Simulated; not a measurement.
# Ru2V2, PBE: a self-consistent calculation at fixed positions

Program: an electronic-structure code (development build), plane waves with its own PAW datasets. The cell is strained, with displaced atoms. It was generated, and needn't be a real material.

## Input

Lengths are in Å, energies in eV and positions fractional. Keys for the starting density, mixing and convergence are left out.

```yaml
crystal:
  lattice:
    - [5.87912, -0.088608, 0.078285]
    - [-0.044304, 3.019311, -0.025719]
    - [0.039143, -0.025719, 2.999831]
  atoms:
    - { symbol: Ru, position: [0.963809, 0.070764, 0.954569] }
    - { symbol: Ru, position: [0.518126, 0.014677, 0.977913] }
    - { symbol: V, position: [0.280208, 0.516729, 0.481283] }
    - { symbol: V, position: [0.744009, 0.506704, 0.444021] }
kpoints:
  mp_grid: { grid: [3, 6, 6], shift: [0.5, 0.0, 0.5] }
magnetization:
  spin_polarized: false
scf:
  occupations: { method: fermi_dirac }
  lower_state_search: "off"
hamiltonian:
  pseudopotentials: { kind: paw }
  xc: pbe
basis:
  ecutwfc: 420
```

## Result

- Free energy: -17582.4832 eV per cell, -4395.6208 eV per atom (its zero depends on the PAW datasets)
- Energy extrapolated to zero smearing: -17582.4019 eV per cell
- Valence electrons: 58
- k-points at the start of the run: 54
- Spin: not polarised

Electrons near each atom are the smooth valence density's integral over a sphere (radii in Å: Ru 1.40, V 1.40). The spheres may overlap, only waves up to 11 Å⁻¹ are summed, and the values aren't ionic charges.

| Atom | Electrons |
|---|---|
| Ru 1 | 15.44 |
| Ru 2 | 15.64 |
| V 3 | 12.46 |
| V 4 | 13.01 |

Long-wave Fourier components of the smooth valence density, as its integral over the cell times exp(-iG·r), in electrons:

| h k l | d, Å | Re | Im |
|---|---|---|---|
| 1 0 0 | 5.876 | -2.83 | 4.91 |
| 0 1 0 | 3.018 | 1.73 | -3.89 |
| 0 0 1 | 2.999 | 2.72 | 0.18 |
| 2 0 0 | 2.938 | 1.88 | 4.51 |
| 1 -1 0 | 2.717 | -0.64 | 5.65 |
| 1 0 1 | 2.700 | 2.37 | 4.60 |
| 1 1 0 | 2.653 | 2.16 | -0.45 |
| 1 0 -1 | 2.643 | 0.21 | 1.63 |
| 0 1 -1 | 2.145 | 22.7 | -9.46 |
| 2 -1 0 | 2.137 | 22.2 | 3.19 |
| 2 0 1 | 2.126 | 22.3 | 4.64 |
| 0 1 1 | 2.110 | 24.2 | 1.22 |
| 2 1 0 | 2.075 | 23.0 | -4.40 |
| 2 0 -1 | 2.072 | 22.5 | -5.56 |

This state isn't known to be the ground state.
